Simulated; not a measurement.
# H6Cs2V2, PBE +U: a self-consistent calculation at fixed positions

Program: an electronic-structure code (development build), plane waves with its own PAW datasets. The cell is a known structure type with other elements put in, then strained and with its atoms displaced. It was generated, and needn't be a real material.

## Input

Lengths are in Å, energies in eV and positions fractional. Keys for the starting density, mixing and convergence are left out.

```yaml
crystal:
  lattice:
    - [5.26404, -0.005869, -0.001474]
    - [-0.006835, 6.131155, 0.010429]
    - [-2.501888, 0.015899, 7.711831]
  atoms:
    - { symbol: H, position: [0.910931, 0.267095, 0.636564] }
    - { symbol: H, position: [0.082556, 0.747927, 0.366028] }
    - { symbol: Cs, position: [0.179787, 0.7453, 0.763539] }
    - { symbol: Cs, position: [0.822579, 0.25968, 0.231846] }
    - { symbol: H, position: [0.712519, 0.454533, 0.82398] }
    - { symbol: H, position: [0.295816, 0.93904, 0.181143] }
    - { symbol: H, position: [0.299168, 0.545659, 0.176868] }
    - { symbol: H, position: [0.703176, 0.035853, 0.820826] }
    - { symbol: V, position: [0.77248, 0.252345, 0.758694], spin: 2.0 }
    - { symbol: V, position: [0.227377, 0.741793, 0.240115], spin: 2.0 }
kpoints:
  mp_grid: { grid: [4, 3, 3], shift: [0.5, 0.0, 0.0] }
magnetization:
  spin_polarized: true
scf:
  occupations: { method: methfessel_paxton, width: 0.1224 }
  lower_state_search: "off"
hamiltonian:
  pseudopotentials: { kind: paw }
  xc: pbe
  hubbard:
    projectors: all-electron-ortho-atomic
    sites: [{ species: V, l: d, u_eff: 1.33 }]
basis:
  ecutwfc: 420
```

## Result

- Free energy: -17251.5629 eV per cell, -1725.1563 eV per atom (its zero depends on the PAW datasets)
- Energy extrapolated to zero smearing: -17251.5633 eV per cell
- Valence electrons: 50
- k-points at the start of the run: 18
- Spin: collinear
- Total spin moment of the cell: about 6.0 μB

Electrons near each atom are the smooth valence density's integral over a sphere (radii in Å: H 0.66, Cs 1.40, V 1.40). The spheres may overlap, only waves up to 11 Å⁻¹ are summed, and the values aren't ionic charges. The spin moments are the program's own, from other spheres that don't overlap.

| Atom | Electrons | Spin moment, μB |
|---|---|---|
| H 1 | 0.83 | 0.00 |
| H 2 | 0.80 | 0.00 |
| Cs 3 | 6.67 | 0.02 |
| Cs 4 | 6.67 | 0.02 |
| H 5 | 0.82 | 0.00 |
| H 6 | 0.84 | 0.00 |
| H 7 | 0.83 | 0.00 |
| H 8 | 0.77 | -0.01 |
| V 9 | 12.79 | 1.20 |
| V 10 | 12.88 | 1.17 |

Long-wave Fourier components of the smooth valence density, as its integral over the cell times exp(-iG·r), in electrons:

| h k l | d, Å | Re | Im |
|---|---|---|---|
| 0 0 1 | 7.711 | 3.32 | 0.04 |
| 0 1 0 | 6.131 | -1.50 | 0.18 |
| 1 0 0 | 5.007 | 8.70 | 0.02 |
| 1 0 -1 | 4.956 | 14.3 | 0.10 |
| 0 1 1 | 4.807 | 12.6 | 0.49 |
| 0 1 -1 | 4.791 | -12.7 | -0.58 |
| 1 -1 0 | 3.880 | -29.6 | 0.29 |
| 1 1 0 | 3.876 | 28.8 | 0.12 |
| 1 -1 -1 | 3.861 | -2.08 | 0.16 |
| 0 0 2 | 3.856 | -30.5 | -0.35 |
| 1 1 -1 | 3.848 | 1.49 | 0.01 |
| 1 0 1 | 3.708 | -15.7 | 0.05 |
| 1 0 -2 | 3.647 | -2.97 | 0.11 |
| 0 1 2 | 3.269 | 0.51 | 0.11 |

This state isn't known to be the ground state.
